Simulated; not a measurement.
# Pt2Co2F12, PBE: a self-consistent calculation at fixed positions

Program: an electronic-structure code (development build), plane waves with its own PAW datasets. The cell is strained, with displaced atoms. It was generated, and needn't be a real material.

## Input

Lengths are in Å, energies in eV and positions fractional. Keys for the starting density, mixing and convergence are left out.

```yaml
crystal:
  lattice:
    - [5.052218, 2.843857, -4.800121]
    - [-2.366047, 4.282576, 0.184381]
    - [2.151667, 1.49977, 4.442224]
  atoms:
    - { symbol: Pt, position: [0.993312, 0.992691, 0.992843] }
    - { symbol: Pt, position: [0.502413, 0.510742, 0.51969] }
    - { symbol: Co, position: [0.993612, 0.490328, 0.501123] }
    - { symbol: Co, position: [0.503311, 0.04416, 0.002439] }
    - { symbol: F, position: [0.252099, 0.886284, 0.000383] }
    - { symbol: F, position: [0.751292, 0.358349, 0.492579] }
    - { symbol: F, position: [0.081278, 0.29557, 0.822007] }
    - { symbol: F, position: [0.581326, 0.758923, 0.348432] }
    - { symbol: F, position: [0.437509, 0.308267, 0.162091] }
    - { symbol: F, position: [0.949114, 0.805388, 0.686263] }
    - { symbol: F, position: [0.251692, 0.576462, 0.513163] }
    - { symbol: F, position: [0.770536, 0.089884, 0.001237] }
    - { symbol: F, position: [0.445794, 0.166419, 0.678532] }
    - { symbol: F, position: [0.953935, 0.698858, 0.192147] }
    - { symbol: F, position: [0.048015, 0.230141, 0.300274] }
    - { symbol: F, position: [0.564874, 0.712108, 0.78849] }
kpoints:
  mp_grid: { grid: [3, 4, 4], shift: [0.0, 0.5, 0.0] }
magnetization:
  spin_polarized: false
scf:
  occupations: { method: fermi_dirac }
  lower_state_search: "off"
hamiltonian:
  pseudopotentials: { kind: paw }
  xc: pbe
basis:
  ecutwfc: 420
```

## Result

- Free energy: -44980.4735 eV per cell, -2811.2796 eV per atom (its zero depends on the PAW datasets)
- Energy extrapolated to zero smearing: -44980.3333 eV per cell
- Valence electrons: 154
- k-points at the start of the run: 24
- Spin: not polarised

Electrons near each atom are the smooth valence density's integral over a sphere (radii in Å: Pt 1.40, Co 1.39, F 0.96). The spheres may overlap, only waves up to 11 Å⁻¹ are summed, and the values aren't ionic charges.

| Atom | Electrons |
|---|---|
| Pt 1 | 18.54 |
| Pt 2 | 18.88 |
| Co 3 | 17.76 |
| Co 4 | 17.68 |
| F 5 | 6.70 |
| F 6 | 6.70 |
| F 7 | 6.83 |
| F 8 | 7.10 |
| F 9 | 6.77 |
| F 10 | 6.78 |
| F 11 | 6.76 |
| F 12 | 6.88 |
| F 13 | 6.87 |
| F 14 | 6.96 |
| F 15 | 6.76 |
| F 16 | 6.85 |

Long-wave Fourier components of the smooth valence density, as the integral over the cell of the density times exp(-iG·r), in electrons:

| h k l | d, Å | Re | Im |
|---|---|---|---|
| 1 0 0 | 7.431 | 1.28 | 1.64 |
| 0 0 1 | 5.075 | -0.89 | 3.39 |
| 0 1 0 | 4.878 | -1.09 | -3.91 |
| 1 0 -1 | 4.539 | -0.50 | 0.78 |
| 1 -1 0 | 4.086 | 1.38 | 0.51 |
| 1 1 0 | 4.070 | -3.50 | 4.01 |
| 1 0 1 | 3.912 | 1.60 | -5.47 |
| 2 0 0 | 3.715 | 61.8 | 0.01 |
| 0 1 1 | 3.673 | 62.1 | -1.38 |
| 1 -1 -1 | 3.459 | 2.30 | -7.46 |
| 0 1 -1 | 3.379 | 63.3 | -6.61 |
| 2 0 -1 | 3.254 | -1.90 | 0.61 |
| 1 1 -1 | 3.202 | 1.44 | 7.56 |
| 1 1 1 | 3.149 | 1.39 | 8.04 |

This state isn't known to be the ground state. Spin polarisation was switched off, and a magnetic state may lie much lower.
